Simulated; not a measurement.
# Pt2Si2Tm, r2SCAN: a self-consistent calculation at fixed positions

Program: an electronic-structure code (development build), plane waves with its own PAW datasets. The cell is strained, with displaced atoms. It was generated, and needn't be a real material.

## Input

Lengths are in Å, energies in eV and positions fractional. Keys for the starting density, mixing and convergence are left out.

```yaml
crystal:
  lattice:
    - [0.083781, 3.920243, -0.042571]
    - [4.216754, 0.083781, -0.10627]
    - [2.277434, 2.052954, -4.749306]
  atoms:
    - { symbol: Pt, position: [0.725487, 0.245015, 0.492628] }
    - { symbol: Pt, position: [0.232661, 0.745864, 0.487915] }
    - { symbol: Si, position: [0.36101, 0.370759, 0.274693] }
    - { symbol: Si, position: [0.621894, 0.594969, 0.760526] }
    - { symbol: Tm, position: [0.986659, 0.99385, 0.009579] }
kpoints:
  mp_grid: { grid: [5, 5, 4], shift: [0.5, 0.5, 0.0] }
magnetization:
  spin_polarized: true
scf:
  occupations: { method: methfessel_paxton, width: 0.0101 }
hamiltonian:
  pseudopotentials: { kind: paw }
  xc: r2scan
basis:
  ecutwfc: 500
```

## Result

- Free energy: -39278.4760 eV per cell, -7855.6952 eV per atom (its zero depends on the PAW datasets)
- Energy extrapolated to zero smearing: -39278.4760 eV per cell
- Valence electrons: 67
- k-points at the start of the run: 51
- Spin: collinear
- Total spin moment of the cell: about 1.7 μB

Electrons near each atom are the smooth valence density's integral over a sphere (radii in Å: Pt 1.40, Si 1.40, Tm 1.40). The spheres may overlap, only waves up to 11 Å⁻¹ are summed, and the values aren't ionic charges. The spin moments are the program's own, from other spheres that don't overlap.

| Atom | Electrons | Spin moment, μB |
|---|---|---|
| Pt 1 | 17.65 | 0.01 |
| Pt 2 | 17.60 | 0.01 |
| Si 3 | 4.66 | 0.00 |
| Si 4 | 4.11 | 0.00 |
| Tm 5 | 20.89 | 1.64 |

Long-wave Fourier components of the smooth valence density, as its integral over the cell times exp(-iG·r), in electrons:

| h k l | d, Å | Re | Im |
|---|---|---|---|
| 0 0 1 | 4.670 | -9.91 | -2.93 |
| 0 1 1 | 3.914 | 15.9 | -0.35 |
| 0 1 0 | 3.765 | 14.9 | 0.37 |
| 1 0 1 | 3.639 | 15.1 | 0.59 |
| 1 0 0 | 3.587 | 14.3 | 1.24 |
| 1 1 1 | 2.927 | -3.36 | -3.67 |
| 1 -1 0 | 2.812 | -3.65 | -1.57 |
| 0 1 2 | 2.567 | 14.7 | -1.35 |
| 1 1 2 | 2.539 | 31.4 | 5.15 |
| 1 0 2 | 2.461 | 14.6 | -0.62 |
| 0 1 -1 | 2.443 | 13.9 | 1.50 |
| 1 -1 -1 | 2.430 | 30.6 | 2.19 |
| 1 1 0 | 2.425 | 30.5 | 4.45 |
| 1 0 -1 | 2.413 | 14.7 | 2.09 |

This state isn't known to be the ground state. An open f shell has many self-consistent states, and a run often ends in a higher one.
